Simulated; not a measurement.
# Ni2F4, PBE: a self-consistent calculation at fixed positions

Program: an electronic-structure code (development build), plane waves with its own PAW datasets. The cell is a known structure type with other elements put in, at an estimated volume. It was generated, and needn't be a real material.

## Input

Lengths are in Å, energies in eV and positions fractional. Keys for the starting density, mixing and convergence are left out.

```yaml
crystal:
  lattice:
    - [4.76172555, 0.0, 0.0]
    - [0.0, 4.76172555, 0.0]
    - [0.0, 0.0, 3.13012828]
  atoms:
    - { symbol: Ni, position: [0.0, 0.0, 0.0], spin: 2.0 }
    - { symbol: Ni, position: [0.5, 0.5, 0.5], spin: -2.0 }
    - { symbol: F, position: [0.304, 0.304, 0.0] }
    - { symbol: F, position: [0.696, 0.696, 0.0] }
    - { symbol: F, position: [0.804, 0.196, 0.5] }
    - { symbol: F, position: [0.196, 0.804, 0.5] }
kpoints:
  mp_grid: { grid: [4, 4, 6], shift: [0.0, 0.0, 0.0] }
magnetization:
  spin_polarized: true
scf:
  occupations: { method: fermi_dirac }
hamiltonian:
  pseudopotentials: { kind: paw }
  xc: pbe
basis:
  ecutwfc: 420
```

## Result

- Free energy: -14912.0472 eV per cell, -2485.3412 eV per atom (its zero depends on the PAW datasets)
- Energy extrapolated to zero smearing: -14912.0467 eV per cell
- Valence electrons: 64
- k-points at the start of the run: 28
- Spin: collinear
- Total spin moment of the cell: about 0.0 μB

Electrons near each atom are the smooth valence density's integral over a sphere (radii in Å: Ni 1.38, F 0.96). The spheres may overlap, only waves up to 11 Å⁻¹ are summed, and the values aren't ionic charges. The spin moments are the program's own, from other spheres that don't overlap.

| Atom | Electrons | Spin moment, μB |
|---|---|---|
| Ni 1 | 17.42 | 1.62 |
| Ni 2 | 17.42 | -1.62 |
| F 3 | 6.71 | -0.04 |
| F 4 | 6.71 | -0.04 |
| F 5 | 6.71 | 0.04 |
| F 6 | 6.71 | 0.04 |

Long-wave Fourier components of the smooth valence density, as its integral over the cell times exp(-iG·r), in electrons:

| h k l | d, Å | Re | Im |
|---|---|---|---|
| 1 1 0 | 3.367 | 30.6 | 0.00 |
| 1 -1 0 | 3.367 | 30.6 | 0.00 |
| 0 1 1 | 2.616 | 18.4 | 0.00 |
| 0 1 -1 | 2.616 | 18.4 | 0.00 |
| 1 0 1 | 2.616 | 18.4 | 0.00 |
| 1 0 -1 | 2.616 | 18.4 | 0.00 |
| 0 2 0 | 2.381 | 9.23 | 0.00 |
| 2 0 0 | 2.381 | 9.23 | 0.00 |
| 1 1 1 | 2.292 | -16.2 | 0.00 |
| 1 1 -1 | 2.292 | -16.2 | 0.00 |
| 1 -1 1 | 2.292 | 16.2 | 0.00 |
| 1 -1 -1 | 2.292 | 16.2 | 0.00 |
| 1 2 0 | 2.130 | 10.1 | 0.00 |
| 1 -2 0 | 2.130 | -10.1 | 0.00 |

This state isn't known to be the ground state.
